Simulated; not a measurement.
# FeTiSr2O6, r2SCAN: a self-consistent calculation at fixed positions

Program: an electronic-structure code (development build), plane waves with its own PAW datasets. The cell is a known structure type with other elements put in, at an estimated volume. It was generated, and needn't be a real material.

## Input

Lengths are in Å, energies in eV and positions fractional. Keys for the starting density, mixing and convergence are left out.

```yaml
crystal:
  lattice:
    - [0.0, 3.9790638, 3.9790638]
    - [3.9790638, 0.0, 3.9790638]
    - [3.9790638, 3.9790638, 0.0]
  atoms:
    - { symbol: Fe, position: [0.0, 0.0, 0.0] }
    - { symbol: Ti, position: [0.5, 0.5, 0.5] }
    - { symbol: Sr, position: [0.25, 0.25, 0.25] }
    - { symbol: Sr, position: [0.75, 0.75, 0.75] }
    - { symbol: O, position: [0.75, 0.25, 0.25] }
    - { symbol: O, position: [0.25, 0.75, 0.25] }
    - { symbol: O, position: [0.25, 0.75, 0.75] }
    - { symbol: O, position: [0.75, 0.25, 0.75] }
    - { symbol: O, position: [0.25, 0.25, 0.75] }
    - { symbol: O, position: [0.75, 0.75, 0.25] }
kpoints:
  mp_grid: { grid: [4, 4, 4], shift: [0.0, 0.0, 0.0] }
magnetization:
  spin_polarized: false
scf:
  occupations: { method: fermi_dirac }
  lower_state_search: "off"
hamiltonian:
  pseudopotentials: { kind: paw }
  xc: r2scan
basis:
  ecutwfc: 500
```

## Result

- Free energy: -17522.8763 eV per cell, -1752.2876 eV per atom (its zero depends on the PAW datasets)
- Energy extrapolated to zero smearing: -17522.7473 eV per cell
- Valence electrons: 84
- k-points at the start of the run: 8
- Spin: not polarised

Electrons near each atom are the smooth valence density's integral over a sphere (radii in Å: Fe 1.40, Ti 1.40, Sr 1.40, O 0.95). The spheres may overlap, only waves up to 11 Å⁻¹ are summed, and the values aren't ionic charges.

| Atom | Electrons |
|---|---|
| Fe 1 | 16.14 |
| Ti 2 | 11.67 |
| Sr 3 | 7.99 |
| Sr 4 | 7.99 |
| O 5 | 5.67 |
| O 6 | 5.67 |
| O 7 | 5.67 |
| O 8 | 5.67 |
| O 9 | 5.67 |
| O 10 | 5.67 |

Long-wave Fourier components of the smooth valence density, as its integral over the cell times exp(-iG·r), in electrons:

| h k l | d, Å | Re | Im |
|---|---|---|---|
| 0 0 1 | 4.595 | 4.21 | 0.00 |
| 0 1 0 | 4.595 | 4.21 | 0.00 |
| 1 0 0 | 4.595 | 4.21 | 0.00 |
| 1 1 1 | 4.595 | 4.21 | 0.00 |
| 0 1 1 | 3.979 | 19.4 | 0.00 |
| 1 0 1 | 3.979 | 19.4 | 0.00 |
| 1 1 0 | 3.979 | 19.4 | 0.00 |
| 1 2 1 | 2.814 | 17.4 | 0.00 |
| 2 1 1 | 2.814 | 17.4 | 0.00 |
| 0 1 -1 | 2.814 | 17.4 | 0.00 |
| 1 0 -1 | 2.814 | 17.4 | 0.00 |
| 1 1 2 | 2.814 | 17.4 | 0.00 |
| 1 -1 0 | 2.814 | 17.4 | 0.00 |
| 0 1 2 | 2.400 | 3.91 | 0.00 |

This state isn't known to be the ground state.
